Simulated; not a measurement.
# Ag3Tb3Ge3, PBE: a self-consistent calculation at fixed positions

Program: an electronic-structure code (development build), plane waves with its own PAW datasets. The cell is strained, with displaced atoms. It was generated, and needn't be a real material.

## Input

Lengths are in Å, energies in eV and positions fractional. Keys for the starting density, mixing and convergence are left out.

```yaml
crystal:
  lattice:
    - [7.226896, -0.065784, -0.024274]
    - [-3.670419, 6.361892, 0.030263]
    - [-0.014049, 0.012114, 4.22105]
  atoms:
    - { symbol: Ag, position: [0.014013, 0.001252, 0.078792] }
    - { symbol: Tb, position: [0.545488, 0.986658, 0.07692] }
    - { symbol: Tb, position: [0.381469, 0.369498, 0.076361] }
    - { symbol: Tb, position: [0.051305, 0.564451, 0.023388] }
    - { symbol: Ge, position: [0.302148, 0.0268, 0.456073] }
    - { symbol: Ge, position: [0.739894, 0.779788, 0.475436] }
    - { symbol: Ge, position: [0.018721, 0.289772, 0.433371] }
    - { symbol: Ag, position: [0.325007, 0.649428, 0.582297] }
    - { symbol: Ag, position: [0.65344, 0.301703, 0.470813] }
kpoints:
  mp_grid: { grid: [3, 3, 4], shift: [0.5, 0.0, 0.5] }
magnetization:
  spin_polarized: false
scf:
  occupations: { method: fermi_dirac }
  lower_state_search: "off"
hamiltonian:
  pseudopotentials: { kind: paw }
  xc: pbe
basis:
  ecutwfc: 420
```

## Result

- Free energy: -65472.1126 eV per cell, -7274.6792 eV per atom (its zero depends on the PAW datasets)
- Energy extrapolated to zero smearing: -65470.9170 eV per cell
- Valence electrons: 156
- k-points at the start of the run: 18
- Spin: not polarised

Electrons near each atom are the smooth valence density's integral over a sphere (radii in Å: Ag 1.40, Tb 1.40, Ge 1.40). The spheres may overlap, only waves up to 11 Å⁻¹ are summed, and the values aren't ionic charges.

| Atom | Electrons |
|---|---|
| Ag 1 | 18.28 |
| Tb 2 | 17.09 |
| Tb 3 | 17.02 |
| Tb 4 | 17.08 |
| Ge 5 | 13.29 |
| Ge 6 | 12.81 |
| Ge 7 | 13.15 |
| Ag 8 | 18.40 |
| Ag 9 | 18.39 |

Long-wave Fourier components of the smooth valence density, as its integral over the cell times exp(-iG·r), in electrons:

| h k l | d, Å | Re | Im |
|---|---|---|---|
| 0 1 0 | 6.328 | 3.26 | -8.73 |
| 1 -1 0 | 6.325 | -7.74 | 6.77 |
| 1 0 0 | 6.227 | -5.14 | -15.4 |
| 0 0 1 | 4.221 | -7.71 | -27.5 |
| 1 -2 0 | 3.672 | 28.1 | -9.88 |
| 1 1 0 | 3.615 | -0.68 | 11.4 |
| 2 -1 0 | 3.613 | 16.8 | 9.91 |
| 1 -1 -1 | 3.525 | 12.1 | 6.52 |
| 0 1 1 | 3.521 | -8.24 | -10.6 |
| 0 1 -1 | 3.502 | 20.4 | 13.6 |
| 1 0 -1 | 3.499 | 9.59 | -6.82 |
| 1 -1 1 | 3.497 | 1.34 | -7.71 |
| 1 0 1 | 3.489 | 15.6 | -12.9 |
| 0 2 0 | 3.164 | 9.54 | 5.71 |

This state isn't known to be the ground state.
